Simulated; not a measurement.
# LuCu5H2Se, PBE: a self-consistent calculation at fixed positions

Program: an electronic-structure code (development build), plane waves with its own PAW datasets. The cell is a stack of two films. It was generated, and needn't be a real material.

## Input

Lengths are in Å, energies in eV and positions fractional. Keys for the starting density, mixing and convergence are left out.

```yaml
crystal:
  lattice:
    - [4.496473, -0.116301, 0.004941]
    - [2.147517, 3.984787, -0.023126]
    - [0.00868, -0.051921, 8.154619]
  atoms:
    - { symbol: Lu, position: [0.872888, 0.362161, 0.120949] }
    - { symbol: Cu, position: [0.755417, 0.163126, 0.486817] }
    - { symbol: Cu, position: [0.252012, 0.210351, 0.483315] }
    - { symbol: Cu, position: [0.582765, 0.023103, 0.192763] }
    - { symbol: Cu, position: [0.727174, 0.657415, 0.472338] }
    - { symbol: Cu, position: [0.276478, 0.676472, 0.264252] }
    - { symbol: H, position: [0.809646, 0.363907, 0.912508] }
    - { symbol: H, position: [0.154719, 0.68234, 0.69598] }
    - { symbol: Se, position: [0.502266, 0.983349, 0.812358] }
kpoints:
  mp_grid: { grid: [5, 5, 3], shift: [0.5, 0.5, 0.0] }
magnetization:
  spin_polarized: false
scf:
  occupations: { method: fermi_dirac }
  lower_state_search: "off"
hamiltonian:
  pseudopotentials: { kind: paw }
  xc: pbe
basis:
  ecutwfc: 420
```

## Result

- Free energy: -53353.7706 eV per cell, -5928.1967 eV per atom (its zero depends on the PAW datasets)
- Energy extrapolated to zero smearing: -53353.7070 eV per cell
- Valence electrons: 138
- k-points at the start of the run: 38
- Spin: not polarised

Electrons near each atom are the smooth valence density's integral over a sphere (radii in Å: Lu 1.40, Cu 1.40, H 0.66, Se 1.40). The spheres may overlap, only waves up to 11 Å⁻¹ are summed, and the values aren't ionic charges.

| Atom | Electrons |
|---|---|
| Lu 1 | 23.06 |
| Cu 2 | 18.76 |
| Cu 3 | 18.66 |
| Cu 4 | 18.58 |
| Cu 5 | 18.68 |
| Cu 6 | 18.43 |
| H 7 | 0.68 |
| H 8 | 0.42 |
| Se 9 | 14.59 |

Long-wave Fourier components of the smooth valence density, as its integral over the cell times exp(-iG·r), in electrons:

| h k l | d, Å | Re | Im |
|---|---|---|---|
| 0 0 1 | 8.154 | -26.2 | -42.5 |
| 0 0 2 | 4.077 | 10.6 | -6.60 |
| 0 1 0 | 4.039 | 11.1 | -17.6 |
| 1 0 0 | 4.013 | -16.8 | 22.6 |
| 1 1 0 | 3.844 | -20.5 | -12.6 |
| 0 1 -1 | 3.637 | -2.05 | -8.99 |
| 1 0 1 | 3.612 | 5.97 | -4.40 |
| 0 1 1 | 3.601 | -1.99 | 14.6 |
| 1 0 -1 | 3.590 | -1.23 | 3.45 |
| 1 1 -1 | 3.483 | 4.37 | 6.94 |
| 1 1 1 | 3.471 | 4.28 | -17.8 |
| 0 1 -2 | 2.888 | 6.48 | -34.3 |
| 1 0 2 | 2.871 | 31.7 | 11.1 |
| 0 1 2 | 2.851 | -24.2 | -20.6 |

This state isn't known to be the ground state.
